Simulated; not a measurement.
# HgSnCu2S4, r2SCAN +U: a self-consistent calculation at fixed positions

Program: an electronic-structure code (development build), plane waves with its own PAW datasets. The cell matches entry 2312276 of the Crystallography Open Database, at 0.990 times its volume per atom.

## Input

Lengths are in Å, energies in eV and positions fractional. Keys for the starting density, mixing and convergence are left out.

```yaml
crystal:
  lattice:
    - [-2.78052819, 2.78052819, 5.41175958]
    - [2.78052819, -2.78052819, 5.41175958]
    - [2.78052819, 2.78052819, -5.41175958]
  atoms:
    - { symbol: Hg, position: [0.0, 0.0, 0.0] }
    - { symbol: Sn, position: [0.5, 0.5, 0.0] }
    - { symbol: Cu, position: [0.25, 0.75, 0.5] }
    - { symbol: Cu, position: [0.75, 0.25, 0.5] }
    - { symbol: S, position: [0.60342, 0.60342, 0.4804] }
    - { symbol: S, position: [0.39658, 0.87698, 0.0] }
    - { symbol: S, position: [0.12302, 0.12302, 0.5196] }
    - { symbol: S, position: [0.87698, 0.39658, 0.0] }
kpoints:
  mp_grid: { grid: [4, 4, 5], shift: [0.0, 0.0, 0.5] }
magnetization:
  spin_polarized: true
scf:
  occupations: { method: methfessel_paxton, width: 0.0361 }
hamiltonian:
  pseudopotentials: { kind: paw }
  xc: r2scan
  hubbard: { projectors: atomic, sites: [{ species: Cu, l: d, u_eff: 1.85 }] }
basis:
  ecutwfc: 500
```

## Result

- Free energy: -36754.9684 eV per cell, -4594.3710 eV per atom (its zero depends on the PAW datasets)
- Energy extrapolated to zero smearing: -36754.9684 eV per cell
- Valence electrons: 96
- k-points at the start of the run: 27
- Spin: collinear, with every site's spin moment under 0.01 μB

Electrons near each atom are the smooth valence density's integral over a sphere (radii in Å: Hg 1.40, Sn 1.40, Cu 1.40, S 1.32). The spheres may overlap, only waves up to 11 Å⁻¹ are summed, and the values aren't ionic charges.

| Atom | Electrons |
|---|---|
| Hg 1 | 18.61 |
| Sn 2 | 12.36 |
| Cu 3 | 18.74 |
| Cu 4 | 18.74 |
| S 5 | 5.46 |
| S 6 | 5.46 |
| S 7 | 5.46 |
| S 8 | 5.46 |

Long-wave Fourier components of the smooth valence density, as its integral over the cell times exp(-iG·r), in electrons:

| h k l | d, Å | Re | Im |
|---|---|---|---|
| 1 1 -1 | 5.412 | -9.06 | 0.00 |
| 0 1 0 | 4.946 | 4.84 | 0.00 |
| 0 1 -1 | 4.946 | 4.84 | 0.00 |
| 1 0 0 | 4.946 | 4.84 | 0.00 |
| 1 0 -1 | 4.946 | 4.84 | 0.00 |
| 0 0 1 | 3.932 | -7.57 | 0.00 |
| 1 -1 0 | 3.932 | -7.57 | 0.00 |
| 1 1 0 | 3.181 | 51.5 | -11.4 |
| 0 2 -1 | 3.181 | 51.5 | 11.4 |
| 1 1 -2 | 3.181 | 51.5 | -11.4 |
| 2 0 -1 | 3.181 | 51.5 | 11.4 |
| 1 2 -2 | 3.027 | 5.07 | 0.00 |
| 1 2 -1 | 3.027 | 5.07 | 0.00 |
| 2 1 -1 | 3.027 | 5.07 | 0.00 |

This state isn't known to be the ground state.
